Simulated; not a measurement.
# Li2K2Ba2, r2SCAN: a self-consistent calculation at fixed positions

Program: an electronic-structure code (development build), plane waves with its own PAW datasets. The cell is a known structure type with other elements put in, then strained and with its atoms displaced. It was generated, and needn't be a real material.

## Input

Lengths are in Å, energies in eV and positions fractional. Keys for the starting density, mixing and convergence are left out.

```yaml
crystal:
  lattice:
    - [4.649404, -0.000688, -0.014794]
    - [-0.000688, 4.663024, 0.004988]
    - [-0.023716, 0.007996, 7.464872]
  atoms:
    - { symbol: Li, position: [0.740813, 0.260426, 0.016178] }
    - { symbol: Li, position: [0.249937, 0.75386, 0.988258] }
    - { symbol: K, position: [0.26956, 0.244408, 0.645965] }
    - { symbol: K, position: [0.746774, 0.725513, 0.337495] }
    - { symbol: Ba, position: [0.23473, 0.290403, 0.209532] }
    - { symbol: Ba, position: [0.752263, 0.758884, 0.824525] }
kpoints:
  mp_grid: { grid: [4, 4, 3], shift: [0.0, 0.0, 0.5] }
magnetization:
  spin_polarized: false
scf:
  occupations: { method: fermi_dirac }
  lower_state_search: "off"
hamiltonian:
  pseudopotentials: { kind: paw }
  xc: r2scan
basis:
  ecutwfc: 500
```

## Result

- Free energy: -15417.6211 eV per cell, -2569.6035 eV per atom (its zero depends on the PAW datasets)
- Energy extrapolated to zero smearing: -15417.5070 eV per cell
- Valence electrons: 44
- k-points at the start of the run: 26
- Spin: not polarised

Electrons near each atom are the smooth valence density's integral over a sphere (radii in Å: Li 1.40, K 1.40, Ba 1.40). The spheres may overlap, only waves up to 11 Å⁻¹ are summed, and the values aren't ionic charges.

| Atom | Electrons |
|---|---|
| Li 1 | 2.97 |
| Li 2 | 3.00 |
| K 3 | 7.94 |
| K 4 | 7.97 |
| Ba 5 | 7.55 |
| Ba 6 | 7.55 |

Long-wave Fourier components of the smooth valence density, as its integral over the cell times exp(-iG·r), in electrons:

| h k l | d, Å | Re | Im |
|---|---|---|---|
| 0 0 1 | 7.465 | 2.25 | -1.18 |
| 0 1 0 | 4.663 | -2.06 | 0.10 |
| 1 0 0 | 4.649 | -0.42 | 0.05 |
| 0 1 1 | 3.959 | 0.46 | 4.09 |
| 1 0 -1 | 3.958 | -0.54 | 2.37 |
| 0 1 -1 | 3.951 | -0.35 | -0.84 |
| 1 0 1 | 3.935 | 1.66 | 0.61 |
| 0 0 2 | 3.732 | -7.07 | 0.93 |
| 1 -1 0 | 3.293 | 14.5 | -0.32 |
| 1 1 0 | 3.292 | -14.6 | 0.38 |
| 1 -1 -1 | 3.019 | -7.83 | 1.17 |
| 1 1 -1 | 3.015 | 7.59 | -0.07 |
| 1 1 1 | 3.009 | 6.03 | 0.74 |
| 1 -1 1 | 3.006 | -5.79 | 0.58 |

This state isn't known to be the ground state.
